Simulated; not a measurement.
# Cs2H4Ni, r2SCAN: a self-consistent calculation at fixed positions

Program: an electronic-structure code (development build), plane waves with its own PAW datasets. The cell is a known structure type with other elements put in, at an estimated volume. It was generated, and needn't be a real material.

## Input

Lengths are in Å, energies in eV and positions fractional. Keys for the starting density, mixing and convergence are left out.

```yaml
crystal:
  lattice:
    - [0.0, 4.32043, 0.0]
    - [4.32043, 0.0, 0.0]
    - [2.160215, 2.160215, -7.37483]
  atoms:
    - { symbol: Cs, position: [0.358, 0.358, 0.284] }
    - { symbol: Cs, position: [0.642, 0.642, 0.716] }
    - { symbol: H, position: [0.5, 0.0, 0.0] }
    - { symbol: H, position: [0.0, 0.5, 0.0] }
    - { symbol: Ni, position: [0.0, 0.0, 0.0] }
    - { symbol: H, position: [0.137, 0.137, 0.726] }
    - { symbol: H, position: [0.863, 0.863, 0.274] }
kpoints:
  mp_grid: { grid: [4, 4, 3], shift: [0.0, 0.0, 0.0] }
magnetization:
  spin_polarized: false
scf:
  occupations: { method: gaussian, width: 0.0255 }
  lower_state_search: "off"
hamiltonian:
  pseudopotentials: { kind: paw }
  xc: r2scan
basis:
  ecutwfc: 500
```

## Result

- Free energy: -17280.0793 eV per cell, -2468.5828 eV per atom (its zero depends on the PAW datasets)
- Energy extrapolated to zero smearing: -17280.0786 eV per cell
- Valence electrons: 40
- k-points at the start of the run: 17
- Spin: not polarised

Electrons near each atom are the smooth valence density's integral over a sphere (radii in Å: Cs 1.40, H 0.66, Ni 1.38). The spheres may overlap, only waves up to 11 Å⁻¹ are summed, and the values aren't ionic charges.

| Atom | Electrons |
|---|---|
| Cs 1 | 6.71 |
| Cs 2 | 6.71 |
| H 3 | 0.57 |
| H 4 | 0.57 |
| Ni 5 | 17.05 |
| H 6 | 0.59 |
| H 7 | 0.59 |

Long-wave Fourier components of the smooth valence density, as its integral over the cell times exp(-iG·r), in electrons:

| h k l | d, Å | Re | Im |
|---|---|---|---|
| 0 0 1 | 7.375 | 15.8 | 0.00 |
| 0 1 0 | 4.146 | 10.4 | 0.00 |
| 0 1 1 | 4.146 | 10.4 | 0.00 |
| 1 0 0 | 4.146 | 10.4 | 0.00 |
| 1 0 1 | 4.146 | 10.4 | 0.00 |
| 0 0 2 | 3.687 | 6.98 | 0.00 |
| 0 1 2 | 3.245 | 18.9 | 0.00 |
| 0 1 -1 | 3.245 | 18.9 | 0.00 |
| 1 0 2 | 3.245 | 18.9 | 0.00 |
| 1 0 -1 | 3.245 | 18.9 | 0.00 |
| 1 1 1 | 3.055 | 19.9 | 0.00 |
| 1 -1 0 | 3.055 | 19.9 | 0.00 |
| 1 1 0 | 2.822 | 10.3 | 0.00 |
| 1 1 2 | 2.822 | 10.3 | 0.00 |

This state isn't known to be the ground state.
